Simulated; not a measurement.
# Pr2O2Br2, PBE: a self-consistent calculation at fixed positions

Program: an electronic-structure code (development build), plane waves with its own PAW datasets. The cell is strained, with displaced atoms. It was generated, and needn't be a real material.

## Input

Lengths are in Å, energies in eV and positions fractional. Keys for the starting density, mixing and convergence are left out.

```yaml
crystal:
  lattice:
    - [4.35858, 0.07818, 0.115036]
    - [0.07818, 4.157439, 0.004636]
    - [0.211198, 0.008511, 7.465609]
  atoms:
    - { symbol: Pr, position: [0.226932, 0.227807, 0.142849] }
    - { symbol: Pr, position: [0.721018, 0.75679, 0.856857] }
    - { symbol: O, position: [0.743527, 0.268283, 0.001554] }
    - { symbol: O, position: [0.215558, 0.729801, 0.032166] }
    - { symbol: Br, position: [0.289394, 0.274944, 0.631982] }
    - { symbol: Br, position: [0.755372, 0.75384, 0.360756] }
kpoints:
  mp_grid: { grid: [4, 4, 3], shift: [0.5, 0.0, 0.0] }
magnetization:
  spin_polarized: false
scf:
  occupations: { method: fermi_dirac }
  lower_state_search: "off"
hamiltonian:
  pseudopotentials: { kind: paw }
  xc: pbe
basis:
  ecutwfc: 420
```

## Result

- Free energy: -20580.5727 eV per cell, -3430.0954 eV per atom (its zero depends on the PAW datasets)
- Energy extrapolated to zero smearing: -20580.0882 eV per cell
- Valence electrons: 52
- k-points at the start of the run: 24
- Spin: not polarised

Electrons near each atom are the smooth valence density's integral over a sphere (radii in Å: Pr 1.40, O 0.95, Br 1.40). The spheres may overlap, only waves up to 11 Å⁻¹ are summed, and the values aren't ionic charges.

| Atom | Electrons |
|---|---|
| Pr 1 | 10.46 |
| Pr 2 | 10.37 |
| O 3 | 5.67 |
| O 4 | 5.69 |
| Br 5 | 6.06 |
| Br 6 | 6.08 |

Long-wave Fourier components of the smooth valence density, as its integral over the cell times exp(-iG·r), in electrons:

| h k l | d, Å | Re | Im |
|---|---|---|---|
| 0 0 1 | 7.457 | 17.1 | -1.43 |
| 1 0 0 | 4.351 | -0.36 | 0.24 |
| 0 1 0 | 4.155 | -0.41 | 0.13 |
| 1 0 1 | 3.851 | -4.98 | -2.79 |
| 0 0 2 | 3.729 | 5.53 | -2.15 |
| 1 0 -1 | 3.672 | 7.30 | 3.10 |
| 0 1 1 | 3.631 | -4.20 | -0.93 |
| 0 1 -1 | 3.629 | 4.08 | 0.92 |
| 1 1 0 | 3.062 | -8.01 | 0.12 |
| 1 -1 0 | 2.952 | 7.43 | -0.11 |
| 1 0 2 | 2.911 | -16.6 | -1.13 |
| 1 1 1 | 2.872 | 4.41 | -1.84 |
| 1 1 -1 | 2.794 | 6.11 | -0.18 |
| 1 -1 1 | 2.779 | -6.28 | 0.57 |

This state isn't known to be the ground state.
